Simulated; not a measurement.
# O3PbTi, PBE: a self-consistent calculation at fixed positions

Program: an electronic-structure code (development build), plane waves with its own PAW datasets. The cell is strained, with displaced atoms. It was generated, and needn't be a real material.

## Input

Lengths are in Å, energies in eV and positions fractional. Keys for the starting density, mixing and convergence are left out.

```yaml
crystal:
  lattice:
    - [3.9705384, 0.03116179, 0.00581484]
    - [0.03116179, 3.98241589, 0.00828648]
    - [0.00615876, 0.00877659, 4.18943207]
  atoms:
    - { symbol: O, position: [0.49613302, 0.00954028, 0.61695008] }
    - { symbol: O, position: [0.00315843, 0.48879528, 0.60770302] }
    - { symbol: O, position: [0.51189637, 0.4999635, 0.12251873] }
    - { symbol: Pb, position: [0.9946396, 0.0091348, 0.00668662] }
    - { symbol: Ti, position: [0.49555097, 0.49447213, 0.53446515] }
kpoints:
  mp_grid: { grid: [5, 5, 4], shift: [0.5, 0.0, 0.0] }
magnetization:
  spin_polarized: false
scf:
  occupations: { method: methfessel_paxton, width: 0.1119 }
  lower_state_search: "off"
hamiltonian:
  pseudopotentials: { kind: paw }
  xc: pbe
basis:
  ecutwfc: 420
```

## Result

- Free energy: -16112.4011 eV per cell, -3222.4802 eV per atom (its zero depends on the PAW datasets)
- Energy extrapolated to zero smearing: -16112.4011 eV per cell
- Valence electrons: 44
- k-points at the start of the run: 51
- Spin: not polarised

Electrons near each atom are the smooth valence density's integral over a sphere (radii in Å: O 0.95, Pb 1.40, Ti 1.40). The spheres may overlap, only waves up to 11 Å⁻¹ are summed, and the values aren't ionic charges.

| Atom | Electrons |
|---|---|
| O 1 | 5.67 |
| O 2 | 5.67 |
| O 3 | 5.71 |
| Pb 4 | 11.79 |
| Ti 5 | 12.00 |

Long-wave Fourier components of the smooth valence density, as the integral over the cell of the density times exp(-iG·r), in electrons:

| h k l | d, Å | Re | Im |
|---|---|---|---|
| 0 0 1 | 4.189 | -3.19 | 4.60 |
| 0 1 0 | 3.982 | -4.35 | -1.52 |
| 1 0 0 | 3.970 | -4.33 | 0.23 |
| 0 1 1 | 2.892 | 11.4 | 1.74 |
| 1 0 1 | 2.886 | 11.1 | 1.87 |
| 0 1 -1 | 2.880 | 10.5 | -1.18 |
| 1 0 -1 | 2.878 | 10.2 | -0.25 |
| 1 1 0 | 2.834 | 9.48 | -0.10 |
| 1 -1 0 | 2.790 | 9.35 | 0.27 |
| 1 1 1 | 2.353 | 7.91 | -7.04 |
| 1 1 -1 | 2.342 | 8.37 | 5.73 |
| 1 -1 -1 | 2.323 | 8.13 | 6.60 |
| 1 -1 1 | 2.321 | 7.80 | -5.98 |
| 0 0 2 | 2.095 | 10.3 | -12.1 |

This state isn't known to be the ground state.
